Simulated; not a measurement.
# F10Ta6, PBE: a self-consistent calculation at fixed positions

Program: an electronic-structure code (development build), plane waves with its own PAW datasets. The cell is a known structure type with other elements put in, then strained and with its atoms displaced. It was generated, and needn't be a real material.

## Input

Lengths are in Å, energies in eV and positions fractional. Keys for the starting density, mixing and convergence are left out.

```yaml
crystal:
  lattice:
    - [4.147172, 0.00677, 0.006763]
    - [2.064662, -5.448136, 0.014836]
    - [-0.017832, 0.022908, -10.834041]
  atoms:
    - { symbol: F, position: [0.736414, 0.514452, 0.752003] }
    - { symbol: F, position: [0.23676, 0.490112, 0.253496] }
    - { symbol: F, position: [0.069261, 0.884426, 0.873707] }
    - { symbol: F, position: [0.983443, 0.044249, 0.371531] }
    - { symbol: F, position: [0.045215, 0.073866, 0.095725] }
    - { symbol: F, position: [0.043914, 0.915003, 0.632727] }
    - { symbol: F, position: [0.33334, 0.369736, 0.923858] }
    - { symbol: F, position: [0.674739, 0.626077, 0.417181] }
    - { symbol: F, position: [0.662359, 0.575569, 0.058577] }
    - { symbol: F, position: [0.26016, 0.42471, 0.583878] }
    - { symbol: Ta, position: [0.096171, 0.733878, 0.442552] }
    - { symbol: Ta, position: [0.944732, 0.25706, 0.932313] }
    - { symbol: Ta, position: [0.868093, 0.271943, 0.555312] }
    - { symbol: Ta, position: [0.158587, 0.739032, 0.071367] }
    - { symbol: Ta, position: [0.295865, 0.425633, 0.753271] }
    - { symbol: Ta, position: [0.749672, 0.6233, 0.247583] }
kpoints:
  mp_grid: { grid: [5, 4, 2], shift: [0.5, 0.5, 0.0] }
magnetization:
  spin_polarized: false
scf:
  occupations: { method: fermi_dirac }
  lower_state_search: "off"
hamiltonian:
  pseudopotentials: { kind: paw }
  xc: pbe
basis:
  ecutwfc: 420
```

## Result

- Free energy: -67658.4290 eV per cell, -4228.6518 eV per atom (its zero depends on the PAW datasets)
- Energy extrapolated to zero smearing: -67658.1859 eV per cell
- Valence electrons: 148
- k-points at the start of the run: 20
- Spin: not polarised

Electrons near each atom are the smooth valence density's integral over a sphere (radii in Å: F 0.96, Ta 1.40). The spheres may overlap, only waves up to 11 Å⁻¹ are summed, and the values aren't ionic charges.

| Atom | Electrons |
|---|---|
| F 1 | 6.74 |
| F 2 | 6.78 |
| F 3 | 6.69 |
| F 4 | 6.76 |
| F 5 | 6.83 |
| F 6 | 6.68 |
| F 7 | 6.92 |
| F 8 | 6.89 |
| F 9 | 6.83 |
| F 10 | 6.90 |
| Ta 11 | 11.52 |
| Ta 12 | 11.46 |
| Ta 13 | 11.09 |
| Ta 14 | 11.60 |
| Ta 15 | 11.91 |
| Ta 16 | 11.87 |

Long-wave Fourier components of the smooth valence density, as its integral over the cell times exp(-iG·r), in electrons:

| h k l | d, Å | Re | Im |
|---|---|---|---|
| 0 0 1 | 10.834 | 1.29 | 1.46 |
| 0 1 0 | 5.452 | -30.3 | 5.64 |
| 0 0 2 | 5.417 | 10.8 | 1.74 |
| 0 1 -1 | 4.878 | -23.2 | -0.73 |
| 0 1 1 | 4.862 | 24.4 | -5.48 |
| 1 0 0 | 3.880 | 36.3 | -8.26 |
| 1 1 0 | 3.872 | 26.3 | -2.20 |
| 0 1 -2 | 3.851 | 12.9 | -4.64 |
| 0 1 2 | 3.834 | 13.0 | -2.47 |
| 1 0 -1 | 3.655 | -11.2 | -5.32 |
| 1 1 -1 | 3.651 | 8.83 | -10.4 |
| 1 0 1 | 3.651 | 5.69 | -7.57 |
| 1 1 1 | 3.641 | -5.84 | -2.34 |
| 0 0 3 | 3.611 | 2.46 | -1.80 |

This state isn't known to be the ground state.
